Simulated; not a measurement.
# Ti2Ho2Bi4, PBE: a self-consistent calculation at fixed positions

Program: an electronic-structure code (development build), plane waves with its own PAW datasets. The cell is a known structure type with other elements put in, at an estimated volume. It was generated, and needn't be a real material.

## Input

Lengths are in Å, energies in eV and positions fractional. Keys for the starting density, mixing and convergence are left out.

```yaml
crystal:
  lattice:
    - [0.0, 4.46087874, 0.0]
    - [4.46087874, 0.0, 0.0]
    - [2.23043937, 2.23043937, -11.26420521]
  atoms:
    - { symbol: Ti, position: [0.75, 0.25, 0.5], spin: 1.0 }
    - { symbol: Ti, position: [0.25, 0.75, 0.5], spin: 1.0 }
    - { symbol: Ho, position: [0.1143, 0.1143, 0.7714], spin: 4.0 }
    - { symbol: Ho, position: [0.8857, 0.8857, 0.2286], spin: 4.0 }
    - { symbol: Bi, position: [0.3265, 0.3265, 0.347] }
    - { symbol: Bi, position: [0.6735, 0.6735, 0.653] }
    - { symbol: Bi, position: [0.5, 0.0, 0.0] }
    - { symbol: Bi, position: [0.0, 0.5, 0.0] }
kpoints:
  mp_grid: { grid: [4, 4, 2], shift: [0.5, 0.5, 0.0] }
magnetization:
  spin_polarized: true
scf:
  occupations: { method: cold, width: 0.0985 }
hamiltonian:
  pseudopotentials: { kind: paw }
  xc: pbe
basis:
  ecutwfc: 420
```

## Result

- Free energy: -77227.4734 eV per cell, -9653.4342 eV per atom (its zero depends on the PAW datasets)
- Energy extrapolated to zero smearing: -77227.4734 eV per cell
- Valence electrons: 126
- k-points at the start of the run: 16 (the crystal's symmetry wasn't imposed)
- Spin: collinear
- Total spin moment of the cell: about 6.7 μB

Electrons near each atom are the smooth valence density's integral over a sphere (radii in Å: Ti 1.40, Ho 1.40, Bi 1.40). The spheres may overlap, only waves up to 11 Å⁻¹ are summed, and the values aren't ionic charges. The spin moments are the program's own, from other spheres that don't overlap.

| Atom | Electrons | Spin moment, μB |
|---|---|---|
| Ti 1 | 10.79 | -0.07 |
| Ti 2 | 10.79 | -0.08 |
| Ho 3 | 18.78 | 3.47 |
| Ho 4 | 18.78 | 3.47 |
| Bi 5 | 13.09 | 0.00 |
| Bi 6 | 13.09 | 0.00 |
| Bi 7 | 12.91 | -0.02 |
| Bi 8 | 12.91 | -0.02 |

Long-wave Fourier components of the smooth valence density, as its integral over the cell times exp(-iG·r), in electrons:

| h k l | d, Å | Re | Im |
|---|---|---|---|
| 0 0 1 | 11.264 | -5.45 | 0.00 |
| 0 0 2 | 5.632 | 1.73 | 0.00 |
| 0 1 0 | 4.376 | 14.8 | 0.00 |
| 0 1 1 | 4.376 | 14.8 | 0.00 |
| 1 0 0 | 4.376 | 14.8 | 0.00 |
| 1 0 1 | 4.376 | 14.8 | 0.00 |
| 0 1 2 | 3.835 | 2.47 | 0.00 |
| 0 1 -1 | 3.835 | 2.47 | 0.00 |
| 1 0 2 | 3.835 | 2.47 | 0.00 |
| 1 0 -1 | 3.835 | 2.47 | 0.00 |
| 0 0 3 | 3.755 | 9.02 | 0.00 |
| 0 1 3 | 3.170 | -36.4 | 0.00 |
| 0 1 -2 | 3.170 | -36.4 | 0.00 |
| 1 0 3 | 3.170 | -36.4 | 0.00 |

This state isn't known to be the ground state. An open f shell has many self-consistent states, and a run often ends in a higher one.
